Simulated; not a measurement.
# SrS, r2SCAN: a self-consistent calculation at fixed positions

Program: an electronic-structure code (development build), plane waves with its own PAW datasets. The cell is a known structure type with other elements put in, then strained and with its atoms displaced. It was generated, and needn't be a real material.

## Input

Lengths are in Å, energies in eV and positions fractional. Keys for the starting density, mixing and convergence are left out.

```yaml
crystal:
  lattice:
    - [-0.035485, 3.021993, 3.041722]
    - [3.035209, -0.00602, 3.012257]
    - [3.028171, 2.98549, 0.001018]
  atoms:
    - { symbol: Sr, position: [0.003809, 0.988136, 0.993986] }
    - { symbol: S, position: [0.452377, 0.554209, 0.563412] }
kpoints:
  mp_grid: { grid: [5, 5, 5], shift: [0.0, 0.5, 0.0] }
magnetization:
  spin_polarized: false
scf:
  occupations: { method: fermi_dirac, width: 0.0157 }
  lower_state_search: "off"
hamiltonian:
  pseudopotentials: { kind: paw }
  xc: r2scan
basis:
  ecutwfc: 500
```

## Result

- Free energy: -4465.5745 eV per cell, -2232.7873 eV per atom (its zero depends on the PAW datasets)
- Energy extrapolated to zero smearing: -4465.5745 eV per cell
- Valence electrons: 16
- k-points at the start of the run: 63
- Spin: not polarised

Electrons near each atom are the smooth valence density's integral over a sphere (radii in Å: Sr 1.40, S 1.32). The spheres may overlap, only waves up to 11 Å⁻¹ are summed, and the values aren't ionic charges.

| Atom | Electrons |
|---|---|
| Sr 1 | 8.06 |
| S 2 | 5.41 |

Long-wave Fourier components of the smooth valence density, as the integral over the cell of the density times exp(-iG·r), in electrons:

| h k l | d, Å | Re | Im |
|---|---|---|---|
| 1 0 0 | 3.535 | 2.17 | -1.17 |
| 0 1 0 | 3.489 | 2.20 | 1.56 |
| 1 1 1 | 3.480 | 2.33 | 1.95 |
| 0 0 1 | 3.478 | 2.28 | 1.54 |
| 0 1 1 | 3.049 | 6.75 | -1.40 |
| 1 1 0 | 3.026 | 7.47 | 0.12 |
| 1 0 1 | 3.006 | 7.40 | -0.21 |
| 1 0 -1 | 2.158 | 3.56 | 0.53 |
| 1 -1 0 | 2.156 | 3.57 | 0.37 |
| 2 1 1 | 2.144 | 3.75 | 0.03 |
| 1 2 1 | 2.138 | 3.39 | -0.29 |
| 1 1 2 | 2.126 | 3.31 | -0.42 |
| 0 1 -1 | 2.122 | 3.66 | 0.16 |
| 1 -1 -1 | 1.849 | 1.70 | -0.62 |

This state isn't known to be the ground state.
